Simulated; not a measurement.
# N2Ti2I2, a composed functional: a self-consistent calculation at fixed positions

Program: an electronic-structure code (development build), plane waves with its own PAW datasets. The cell is strained, with displaced atoms. It was generated, and needn't be a real material.

## Input

Lengths are in Å, energies in eV and positions fractional. Keys for the starting density, mixing and convergence are left out.

```yaml
crystal:
  lattice:
    - [3.82643, -0.056208, 0.016295]
    - [-0.050133, 3.392698, -0.070496]
    - [0.037026, -0.179599, 8.707089]
  atoms:
    - { symbol: "N", position: [0.994071, 0.007373, 0.972821] }
    - { symbol: "N", position: [0.502255, 0.495289, 0.035539] }
    - { symbol: Ti, position: [0.998367, 0.506772, 0.067756], spin: 1.0 }
    - { symbol: Ti, position: [0.479816, 0.987474, 0.921996], spin: -1.0 }
    - { symbol: I, position: [0.974623, 0.995941, 0.320301] }
    - { symbol: I, position: [0.506063, 0.498504, 0.678914] }
kpoints:
  mp_grid: { grid: [3, 3, 1], shift: [0, 0, 0] }
magnetization:
  spin_polarized: true
scf:
  occupations: { method: fermi_dirac }
hamiltonian:
  pseudopotentials: { kind: paw }
  xc:
    exchange: pbe
    correlation: pbe
    exx: { coeff: 0.409, omega: 0.206 }
basis:
  ecutwfc: 420
```

## Result

The hybrid ran on the mesh above. Its free energy and density were then corrected to a 5×5×2 mesh, by adding the change that a PBE run showed between the two meshes.

- Free energy: -20813.3647 eV per cell, -3468.8941 eV per atom (its zero depends on the PAW datasets)
- Valence electrons: 68
- k-points at the start of the run: 5
- Spin: collinear
- Total spin moment of the cell: about 0.0 μB

Electrons near each atom are the smooth valence density's integral over a sphere (radii in Å: N 1.02, Ti 1.40, I 1.40). The spheres may overlap, only waves up to 11 Å⁻¹ are summed, and the values aren't ionic charges. The spin moments are the program's own, from other spheres that don't overlap.

| Atom | Electrons | Spin moment, μB |
|---|---|---|
| N 1 | 5.27 | 0.01 |
| N 2 | 5.20 | 0.01 |
| Ti 3 | 12.08 | -0.02 |
| Ti 4 | 11.81 | -0.03 |
| I 5 | 15.22 | 0.03 |
| I 6 | 15.23 | 0.01 |

Long-wave Fourier components of the smooth valence density, as its integral over the cell times exp(-iG·r), in electrons:

| h k l | d, Å | Re | Im |
|---|---|---|---|
| 0 0 1 | 8.701 | 15.6 | 0.31 |
| 0 0 2 | 4.351 | 2.29 | 0.25 |
| 1 0 0 | 3.825 | -0.06 | 1.59 |
| 1 0 1 | 3.511 | 2.17 | -27.6 |
| 1 0 -1 | 3.492 | -1.32 | 24.3 |
| 0 1 0 | 3.389 | -0.02 | 0.86 |
| 0 1 -1 | 3.203 | -0.35 | 11.8 |
| 0 1 1 | 3.115 | 0.04 | -10.6 |
| 0 0 3 | 2.900 | 27.5 | -0.05 |
| 1 0 2 | 2.884 | 0.76 | 5.12 |
| 1 0 -2 | 2.862 | 1.03 | -8.12 |
| 0 1 -2 | 2.729 | -0.15 | -27.1 |
| 0 1 2 | 2.622 | -1.03 | 26.4 |
| 1 -1 0 | 2.574 | 11.1 | 0.24 |

This state isn't known to be the ground state.
